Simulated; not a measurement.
# Hg10Cu4, PBE: a self-consistent calculation at fixed positions

Program: an electronic-structure code (development build), plane waves with its own PAW datasets. The cell is a known structure type with other elements put in, at an estimated volume. It was generated, and needn't be a real material.

## Input

Lengths are in Å, energies in eV and positions fractional. Keys for the starting density, mixing and convergence are left out.

```yaml
crystal:
  lattice:
    - [9.376125, 0.0, 0.0]
    - [0.0, 9.376125, 0.0]
    - [0.0, 0.0, 3.003174]
  atoms:
    - { symbol: Hg, position: [0.04, 0.22, 0.0] }
    - { symbol: Hg, position: [0.78, 0.04, 0.0] }
    - { symbol: Hg, position: [0.96, 0.78, 0.0] }
    - { symbol: Hg, position: [0.22, 0.96, 0.0] }
    - { symbol: Hg, position: [0.54, 0.28, 0.0] }
    - { symbol: Hg, position: [0.28, 0.46, 0.0] }
    - { symbol: Hg, position: [0.46, 0.72, 0.0] }
    - { symbol: Hg, position: [0.72, 0.54, 0.0] }
    - { symbol: Cu, position: [0.21, 0.71, 0.5] }
    - { symbol: Cu, position: [0.29, 0.21, 0.5] }
    - { symbol: Cu, position: [0.79, 0.29, 0.5] }
    - { symbol: Cu, position: [0.71, 0.79, 0.5] }
    - { symbol: Hg, position: [0.0, 0.5, 0.0] }
    - { symbol: Hg, position: [0.5, 0.0, 0.0] }
kpoints:
  mp_grid: { grid: [2, 2, 6], shift: [0.0, 0.0, 0.5] }
magnetization:
  spin_polarized: false
scf:
  occupations: { method: gaussian, width: 0.0244 }
  lower_state_search: "off"
hamiltonian:
  pseudopotentials: { kind: paw }
  xc: pbe
basis:
  ecutwfc: 420
```

## Result

- Free energy: -164631.1153 eV per cell, -11759.3654 eV per atom (its zero depends on the PAW datasets)
- Energy extrapolated to zero smearing: -164631.1153 eV per cell
- Valence electrons: 276
- k-points at the start of the run: 9
- Spin: not polarised

Electrons near each atom are the smooth valence density's integral over a sphere (radii in Å: Hg 1.40, Cu 1.40). The spheres may overlap, only waves up to 11 Å⁻¹ are summed, and the values aren't ionic charges.

| Atom | Electrons |
|---|---|
| Hg 1 | 18.65 |
| Hg 2 | 18.65 |
| Hg 3 | 18.65 |
| Hg 4 | 18.65 |
| Hg 5 | 18.65 |
| Hg 6 | 18.65 |
| Hg 7 | 18.65 |
| Hg 8 | 18.65 |
| Cu 9 | 18.36 |
| Cu 10 | 18.36 |
| Cu 11 | 18.36 |
| Cu 12 | 18.36 |
| Hg 13 | 18.85 |
| Hg 14 | 18.85 |

Long-wave Fourier components of the smooth valence density, as its integral over the cell times exp(-iG·r), in electrons:

| h k l | d, Å | Re | Im |
|---|---|---|---|
| 1 1 0 | 6.630 | -14.2 | 0.00 |
| 1 -1 0 | 6.630 | -14.2 | 0.00 |
| 0 2 0 | 4.688 | -30.0 | 0.00 |
| 2 0 0 | 4.688 | -30.0 | 0.00 |
| 1 2 0 | 4.193 | -6.95 | 0.00 |
| 1 -2 0 | 4.193 | 6.95 | 0.00 |
| 2 1 0 | 4.193 | 6.95 | 0.00 |
| 2 -1 0 | 4.193 | -6.95 | 0.00 |
| 2 2 0 | 3.315 | -14.2 | 0.00 |
| 2 -2 0 | 3.315 | -14.2 | 0.00 |
| 0 0 1 | 3.003 | 66.6 | 0.00 |
| 1 3 0 | 2.965 | -33.7 | 0.00 |
| 1 -3 0 | 2.965 | -33.7 | 0.00 |
| 3 1 0 | 2.965 | -33.7 | 0.00 |

This state isn't known to be the ground state.
